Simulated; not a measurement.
# Sn7O16, r2SCAN: a self-consistent calculation at fixed positions

Program: an electronic-structure code (development build), plane waves with its own PAW datasets. The cell is a crystal's, with a point defect. It was generated, and needn't be a real material.

## Input

Lengths are in Å, energies in eV and positions fractional. Keys for the starting density, mixing and convergence are left out.

```yaml
crystal:
  lattice:
    - [4.70785421, 4.70785421, 0.0]
    - [-4.70785421, 4.70785421, 0.0]
    - [0.0, 0.0, 6.21436755]
  atoms:
    - { symbol: Sn, position: [0.0, 0.0, 0.5] }
    - { symbol: Sn, position: [0.5, 0.5, 0.0] }
    - { symbol: Sn, position: [0.5, 0.5, 0.5] }
    - { symbol: Sn, position: [0.5, 0.0, 0.25] }
    - { symbol: Sn, position: [0.5, 0.0, 0.75] }
    - { symbol: Sn, position: [0.0, 0.5, 0.25] }
    - { symbol: Sn, position: [0.0, 0.5, 0.75] }
    - { symbol: O, position: [0.304, 0.0, 0.0], spin: 0.6667 }
    - { symbol: O, position: [0.304, 0.0, 0.5] }
    - { symbol: O, position: [0.804, 0.5, 0.0] }
    - { symbol: O, position: [0.804, 0.5, 0.5] }
    - { symbol: O, position: [0.696, 0.0, 0.0], spin: 0.6667 }
    - { symbol: O, position: [0.696, 0.0, 0.5] }
    - { symbol: O, position: [0.196, 0.5, 0.0] }
    - { symbol: O, position: [0.196, 0.5, 0.5] }
    - { symbol: O, position: [0.5, 0.696, 0.25] }
    - { symbol: O, position: [0.5, 0.696, 0.75] }
    - { symbol: O, position: [0.0, 0.196, 0.25], spin: 0.6667 }
    - { symbol: O, position: [0.0, 0.196, 0.75], spin: 0.6667 }
    - { symbol: O, position: [0.5, 0.304, 0.25] }
    - { symbol: O, position: [0.5, 0.304, 0.75] }
    - { symbol: O, position: [0.0, 0.804, 0.25], spin: 0.6667 }
    - { symbol: O, position: [0.0, 0.804, 0.75], spin: 0.6667 }
kpoints:
  mp_grid: { grid: [3, 3, 3], shift: [0.5, 0.5, 0.5] }
magnetization:
  spin_polarized: true
scf:
  occupations: { method: fermi_dirac, width: 0.0598 }
hamiltonian:
  pseudopotentials: { kind: paw }
  xc: r2scan
basis:
  ecutwfc: 500
```

## Result

- Free energy: -51357.2131 eV per cell, -2232.9223 eV per atom (its zero depends on the PAW datasets)
- Energy extrapolated to zero smearing: -51357.1869 eV per cell
- Valence electrons: 194
- k-points at the start of the run: 14 (the crystal's symmetry wasn't imposed)
- Spin: collinear
- Total spin moment of the cell: about 4.0 μB

Electrons near each atom are the smooth valence density's integral over a sphere (radii in Å: Sn 1.40, O 0.95). The spheres may overlap, only waves up to 11 Å⁻¹ are summed, and the values aren't ionic charges. The spin moments are the program's own, from other spheres that don't overlap.

| Atom | Electrons | Spin moment, μB |
|---|---|---|
| Sn 1 | 12.85 | -0.01 |
| Sn 2 | 12.87 | 0.00 |
| Sn 3 | 12.89 | 0.00 |
| Sn 4 | 12.88 | 0.00 |
| Sn 5 | 12.88 | 0.00 |
| Sn 6 | 12.89 | 0.00 |
| Sn 7 | 12.89 | 0.00 |
| O 8 | 5.60 | 0.51 |
| O 9 | 5.85 | 0.05 |
| O 10 | 5.85 | 0.03 |
| O 11 | 5.85 | 0.04 |
| O 12 | 5.60 | 0.51 |
| O 13 | 5.85 | 0.05 |
| O 14 | 5.85 | 0.03 |
| O 15 | 5.85 | 0.04 |
| O 16 | 5.86 | 0.01 |
| O 17 | 5.86 | 0.01 |
| O 18 | 5.57 | 0.60 |
| O 19 | 5.57 | 0.60 |
| O 20 | 5.86 | 0.01 |
| O 21 | 5.86 | 0.01 |
| O 22 | 5.57 | 0.60 |
| O 23 | 5.57 | 0.60 |

Long-wave Fourier components of the smooth valence density, as its integral over the cell times exp(-iG·r), in electrons:

| h k l | d, Å | Re | Im |
|---|---|---|---|
| 0 1 0 | 6.658 | -12.1 | 0.00 |
| 1 0 0 | 6.658 | -12.1 | 0.00 |
| 0 0 1 | 6.214 | -11.6 | 0.00 |
| 1 1 0 | 4.708 | -10.6 | 0.00 |
| 1 -1 0 | 4.708 | -10.6 | 0.00 |
| 0 1 1 | 4.543 | -10.3 | 0.00 |
| 0 1 -1 | 4.543 | -10.3 | 0.00 |
| 1 0 1 | 4.543 | -10.3 | 0.00 |
| 1 0 -1 | 4.543 | -10.3 | 0.00 |
| 1 1 1 | 3.753 | -9.28 | 0.00 |
| 1 1 -1 | 3.753 | -9.28 | 0.00 |
| 1 -1 1 | 3.753 | -9.28 | 0.00 |
| 1 -1 -1 | 3.753 | -9.28 | 0.00 |
| 0 2 0 | 3.329 | 69.2 | 0.00 |

This state isn't known to be the ground state.
